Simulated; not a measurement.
# Nd2Zn2, PBE: a self-consistent calculation at fixed positions

Program: an electronic-structure code (development build), plane waves with its own PAW datasets. The cell is strained, with displaced atoms. It was generated, and needn't be a real material.

## Input

Lengths are in Å, energies in eV and positions fractional. Keys for the starting density, mixing and convergence are left out.

```yaml
crystal:
  lattice:
    - [7.538593, -0.013927, 0.05745]
    - [-0.006964, 3.769698, 0.037682]
    - [0.028725, 0.037682, 3.68507]
  atoms:
    - { symbol: Nd, position: [0.967554, 0.020118, 0.003387] }
    - { symbol: Nd, position: [0.512375, 0.025763, 0.116672] }
    - { symbol: Zn, position: [0.260271, 0.468867, 0.565913] }
    - { symbol: Zn, position: [0.752763, 0.599154, 0.498122] }
kpoints:
  mp_grid: { grid: [3, 5, 5], shift: [0.0, 0.0, 0.5] }
magnetization:
  spin_polarized: false
scf:
  occupations: { method: fermi_dirac }
  lower_state_search: "off"
hamiltonian:
  pseudopotentials: { kind: paw }
  xc: pbe
basis:
  ecutwfc: 420
```

## Result

- Free energy: -21297.4624 eV per cell, -5324.3656 eV per atom (its zero depends on the PAW datasets)
- Energy extrapolated to zero smearing: -21296.8471 eV per cell
- Valence electrons: 52
- k-points at the start of the run: 38
- Spin: not polarised

Electrons near each atom are the smooth valence density's integral over a sphere (radii in Å: Nd 1.40, Zn 1.40). The spheres may overlap, only waves up to 11 Å⁻¹ are summed, and the values aren't ionic charges.

| Atom | Electrons |
|---|---|
| Nd 1 | 11.54 |
| Nd 2 | 11.54 |
| Zn 3 | 11.10 |
| Zn 4 | 11.32 |

Long-wave Fourier components of the smooth valence density, as its integral over the cell times exp(-iG·r), in electrons:

| h k l | d, Å | Re | Im |
|---|---|---|---|
| 1 0 0 | 7.538 | -0.75 | 3.45 |
| 0 1 0 | 3.769 | -0.49 | 1.32 |
| 2 0 0 | 3.769 | -3.01 | 3.58 |
| 0 0 1 | 3.684 | -3.79 | -1.99 |
| 1 -1 0 | 3.377 | 7.10 | 3.11 |
| 1 1 0 | 3.366 | -6.38 | 4.08 |
| 1 0 1 | 3.330 | 6.26 | 5.68 |
| 1 0 -1 | 3.290 | -2.00 | -3.34 |
| 2 -1 0 | 2.670 | 24.3 | 4.74 |
| 0 1 1 | 2.662 | 23.0 | -11.3 |
| 2 1 0 | 2.660 | 24.5 | -4.46 |
| 2 0 1 | 2.655 | 23.1 | -6.41 |
| 2 0 -1 | 2.614 | 24.6 | 6.99 |
| 0 1 -1 | 2.608 | 22.4 | 2.18 |

This state isn't known to be the ground state.
